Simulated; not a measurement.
# In4Se2, HSE06: a self-consistent calculation at fixed positions

Program: an electronic-structure code (development build), plane waves with its own PAW datasets. The cell is a known structure type with other elements put in, at an estimated volume. It was generated, and needn't be a real material.

## Input

Lengths are in Å, energies in eV and positions fractional. Keys for the starting density, mixing and convergence are left out.

```yaml
crystal:
  lattice:
    - [5.372146, 0.0, 0.0]
    - [-2.686073, 4.65242, 0.0]
    - [0.0, 0.0, 6.415967]
  atoms:
    - { symbol: In, position: [0.0, 0.0, 0.0] }
    - { symbol: In, position: [0.0, 0.0, 0.5] }
    - { symbol: In, position: [0.3333, 0.6667, 0.75] }
    - { symbol: In, position: [0.6666, 0.3333, 0.25] }
    - { symbol: Se, position: [0.3333, 0.6667, 0.25] }
    - { symbol: Se, position: [0.6666, 0.3333, 0.75] }
kpoints:
  mp_grid: { grid: [2, 2, 2], shift: [0, 0, 0] }
magnetization:
  spin_polarized: false
scf:
  occupations: { method: methfessel_paxton, width: 0.0314 }
hamiltonian:
  pseudopotentials: { kind: paw }
  xc: hse06
basis:
  ecutwfc: 420
```

## Result

The hybrid ran on the mesh above. Its free energy and density were then corrected to a 4×4×3 mesh, by adding the change that a PBE run showed between the two meshes.

- Free energy: -33348.8791 eV per cell, -5558.1465 eV per atom (its zero depends on the PAW datasets)
- Valence electrons: 84
- k-points at the start of the run: 6
- Spin: not polarised

Electrons near each atom are the smooth valence density's integral over a sphere (radii in Å: In 1.40, Se 1.40). The spheres may overlap, only waves up to 11 Å⁻¹ are summed, and the values aren't ionic charges.

| Atom | Electrons |
|---|---|
| In 1 | 11.27 |
| In 2 | 11.27 |
| In 3 | 11.30 |
| In 4 | 11.30 |
| Se 5 | 14.84 |
| Se 6 | 14.84 |

Long-wave Fourier components of the smooth valence density, as its integral over the cell times exp(-iG·r), in electrons:

| h k l | d, Å | Re | Im |
|---|---|---|---|
| 0 1 0 | 4.652 | -3.45 | 0.00 |
| 1 0 0 | 4.652 | -3.46 | -0.01 |
| 1 -1 0 | 4.652 | -3.46 | -0.01 |
| 0 1 1 | 3.766 | 5.95 | 0.00 |
| 0 1 -1 | 3.766 | -5.95 | 0.00 |
| 1 0 1 | 3.766 | -5.96 | 0.00 |
| 1 0 -1 | 3.766 | 5.96 | 0.00 |
| 1 -1 1 | 3.766 | 5.96 | 0.00 |
| 1 -1 -1 | 3.766 | -5.96 | 0.00 |
| 0 0 2 | 3.208 | -22.8 | 0.00 |
| 1 1 0 | 2.686 | 47.3 | 0.01 |
| 1 -2 0 | 2.686 | 47.3 | 0.01 |
| 2 -1 0 | 2.686 | 47.3 | 0.02 |
| 0 1 2 | 2.641 | 29.9 | 0.00 |

This state isn't known to be the ground state.
